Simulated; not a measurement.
# Co9S8Tl4, r2SCAN: a self-consistent calculation at fixed positions

Program: an electronic-structure code (development build), plane waves with its own PAW datasets. The cell is a crystal's, with a point defect. It was generated, and needn't be a real material.

## Input

Lengths are in Å, energies in eV and positions fractional. Keys for the starting density, mixing and convergence are left out.

```yaml
crystal:
  lattice:
    - [3.68397, 7.687202, 0.104727]
    - [7.693112, -0.162586, 0.008846]
    - [1.875184, 1.817031, -6.585426]
  atoms:
    - { symbol: Co, position: [0.37615, 0.443503, 0.497397] }
    - { symbol: Co, position: [0.375555, 0.936126, 0.498937] }
    - { symbol: Co, position: [0.878328, 0.188368, 0.498716] }
    - { symbol: Co, position: [0.878327, 0.686217, 0.493492] }
    - { symbol: Co, position: [0.127856, 0.31027, 0.495844] }
    - { symbol: Co, position: [0.122179, 0.815962, 0.503982] }
    - { symbol: Co, position: [0.624293, 0.060326, 0.500549] }
    - { symbol: Co, position: [0.621489, 0.563028, 0.496717] }
    - { symbol: S, position: [0.180457, 0.089326, 0.279309] }
    - { symbol: S, position: [0.179791, 0.594423, 0.271084] }
    - { symbol: S, position: [0.678811, 0.340107, 0.283256] }
    - { symbol: S, position: [0.678211, 0.845251, 0.277757] }
    - { symbol: S, position: [0.318327, 0.157487, 0.721568] }
    - { symbol: S, position: [0.317679, 0.660674, 0.720832] }
    - { symbol: S, position: [0.821529, 0.414834, 0.718646] }
    - { symbol: S, position: [0.817973, 0.910257, 0.719804] }
    - { symbol: Tl, position: [0.000849, 0.004928, 0.997994] }
    - { symbol: Tl, position: [0.997381, 0.500997, 0.998718] }
    - { symbol: Tl, position: [0.504373, 0.24877, 0.99779] }
    - { symbol: Tl, position: [0.500964, 0.750431, 0.00054] }
    - { symbol: Co, position: [0.327085, 0.103091, 0.013353] }
kpoints:
  mp_grid: { grid: [3, 3, 3], shift: [0.5, 0.5, 0.0] }
magnetization:
  spin_polarized: false
scf:
  occupations: { method: gaussian, width: 0.2809 }
  lower_state_search: "off"
hamiltonian:
  pseudopotentials: { kind: paw }
  xc: r2scan
basis:
  ecutwfc: 500
```

## Result

- Free energy: -99262.4131 eV per cell, -4726.7816 eV per atom (its zero depends on the PAW datasets)
- Energy extrapolated to zero smearing: -99261.8514 eV per cell
- Valence electrons: 253
- k-points at the start of the run: 14
- Spin: not polarised

Electrons near each atom are the smooth valence density's integral over a sphere (radii in Å: Co 1.39, S 1.32, Tl 1.40). The spheres may overlap, only waves up to 11 Å⁻¹ are summed, and the values aren't ionic charges.

| Atom | Electrons |
|---|---|
| Co 1 | 16.51 |
| Co 2 | 16.56 |
| Co 3 | 16.53 |
| Co 4 | 16.52 |
| Co 5 | 16.53 |
| Co 6 | 16.53 |
| Co 7 | 16.55 |
| Co 8 | 16.52 |
| S 9 | 5.87 |
| S 10 | 5.29 |
| S 11 | 5.31 |
| S 12 | 5.31 |
| S 13 | 5.61 |
| S 14 | 5.32 |
| S 15 | 5.29 |
| S 16 | 5.31 |
| Tl 17 | 11.19 |
| Tl 18 | 11.19 |
| Tl 19 | 11.41 |
| Tl 20 | 11.27 |
| Co 21 | 17.95 |

Long-wave Fourier components of the smooth valence density, as the integral over the cell of the density times exp(-iG·r), in electrons:

| h k l | d, Å | Re | Im |
|---|---|---|---|
| 1 0 0 | 7.500 | -7.47 | -14.5 |
| 0 1 0 | 6.939 | 13.2 | -9.01 |
| 0 0 1 | 6.611 | -73.4 | -2.45 |
| 1 1 0 | 6.355 | -13.6 | -7.69 |
| 1 0 1 | 5.752 | -7.95 | -12.2 |
| 1 1 1 | 5.670 | -15.4 | -4.39 |
| 0 1 1 | 5.161 | 11.1 | -9.94 |
| 0 1 -1 | 4.483 | 12.4 | -9.33 |
| 1 0 -1 | 4.424 | -6.09 | -13.0 |
| 1 -1 0 | 4.371 | 2.50 | -13.9 |
| 2 1 1 | 4.075 | 3.14 | 14.4 |
| 1 1 -1 | 3.947 | -12.7 | -7.54 |
| 2 1 0 | 3.943 | -0.50 | 13.4 |
| 1 -1 1 | 3.756 | 0.52 | -14.9 |

This state isn't known to be the ground state. Spin polarisation was switched off, and a magnetic state may lie much lower.
